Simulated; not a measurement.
# F6Rb2KCr, PBE +U: a self-consistent calculation at fixed positions

Program: an electronic-structure code (development build), plane waves with its own PAW datasets. The cell is strained, with displaced atoms. It was generated, and needn't be a real material.

## Input

Lengths are in Å, energies in eV and positions fractional. Keys for the starting density, mixing and convergence are left out.

```yaml
crystal:
  lattice:
    - [0.009254, 4.353194, 4.355365]
    - [4.332491, -0.001244, 4.365863]
    - [4.332173, 4.363374, -0.000926]
  atoms:
    - { symbol: F, position: [0.73477, 0.258117, 0.208775] }
    - { symbol: F, position: [0.231483, 0.768421, 0.23025] }
    - { symbol: F, position: [0.219771, 0.758507, 0.803576] }
    - { symbol: F, position: [0.80067, 0.200072, 0.744987] }
    - { symbol: F, position: [0.225134, 0.242444, 0.772112] }
    - { symbol: F, position: [0.82854, 0.789437, 0.21126] }
    - { symbol: Rb, position: [0.241081, 0.278349, 0.270558] }
    - { symbol: Rb, position: [0.773417, 0.705923, 0.718291] }
    - { symbol: K, position: [0.482374, 0.546826, 0.484492] }
    - { symbol: Cr, position: [0.977361, 0.053735, 0.980618] }
kpoints:
  mp_grid: { grid: [4, 4, 4], shift: [0.5, 0.0, 0.0] }
magnetization:
  spin_polarized: true
scf:
  occupations: { method: fermi_dirac, width: 0.025 }
hamiltonian:
  pseudopotentials: { kind: paw }
  xc: pbe
  hubbard:
    projectors: all-electron-ortho-atomic
    sites:
      - { species: Cr, l: d, u_eff: 4.44 }
      - { species: F, l: p, u_eff: 0.0 }
    v: [{ species: [Cr, F], l: [d, p], v: 1.12, r_cut: 2.212 }]
basis:
  ecutwfc: 420
```

## Result

- Free energy: -16309.1331 eV per cell, -1630.9133 eV per atom (its zero depends on the PAW datasets)
- Energy extrapolated to zero smearing: -16309.1331 eV per cell
- Valence electrons: 83
- k-points at the start of the run: 32
- Spin: collinear
- Total spin moment of the cell: about 3.0 μB

Electrons near each atom are the smooth valence density's integral over a sphere (radii in Å: F 0.96, Rb 1.40, K 1.40, Cr 1.40). The spheres may overlap, only waves up to 11 Å⁻¹ are summed, and the values aren't ionic charges. The spin moments are the program's own, from other spheres that don't overlap.

| Atom | Electrons | Spin moment, μB |
|---|---|---|
| F 1 | 6.74 | 0.02 |
| F 2 | 6.71 | -0.01 |
| F 3 | 6.71 | -0.01 |
| F 4 | 6.74 | 0.02 |
| F 5 | 6.73 | 0.02 |
| F 6 | 6.75 | 0.02 |
| Rb 7 | 7.47 | 0.00 |
| Rb 8 | 7.47 | 0.00 |
| K 9 | 8.05 | 0.00 |
| Cr 10 | 14.19 | 2.31 |

Long-wave Fourier components of the smooth valence density, as its integral over the cell times exp(-iG·r), in electrons:

| h k l | d, Å | Re | Im |
|---|---|---|---|
| 0 1 0 | 5.027 | 5.94 | -1.74 |
| 0 0 1 | 5.026 | 9.29 | 0.66 |
| 1 1 1 | 5.025 | 15.7 | -0.68 |
| 1 0 0 | 5.011 | 13.3 | -0.21 |
| 1 1 0 | 4.361 | 19.9 | 0.74 |
| 1 0 1 | 4.359 | 17.7 | 4.46 |
| 0 1 1 | 4.328 | 19.1 | -1.86 |
| 0 1 -1 | 3.087 | 11.3 | -4.77 |
| 2 1 1 | 3.079 | 14.4 | 6.58 |
| 1 2 1 | 3.075 | 11.2 | 0.09 |
| 1 1 2 | 3.074 | 12.7 | -2.58 |
| 1 0 -1 | 3.068 | 13.8 | -2.15 |
| 1 -1 0 | 3.068 | 11.2 | 4.69 |
| 1 2 0 | 2.631 | 1.78 | 0.25 |

This state isn't known to be the ground state.
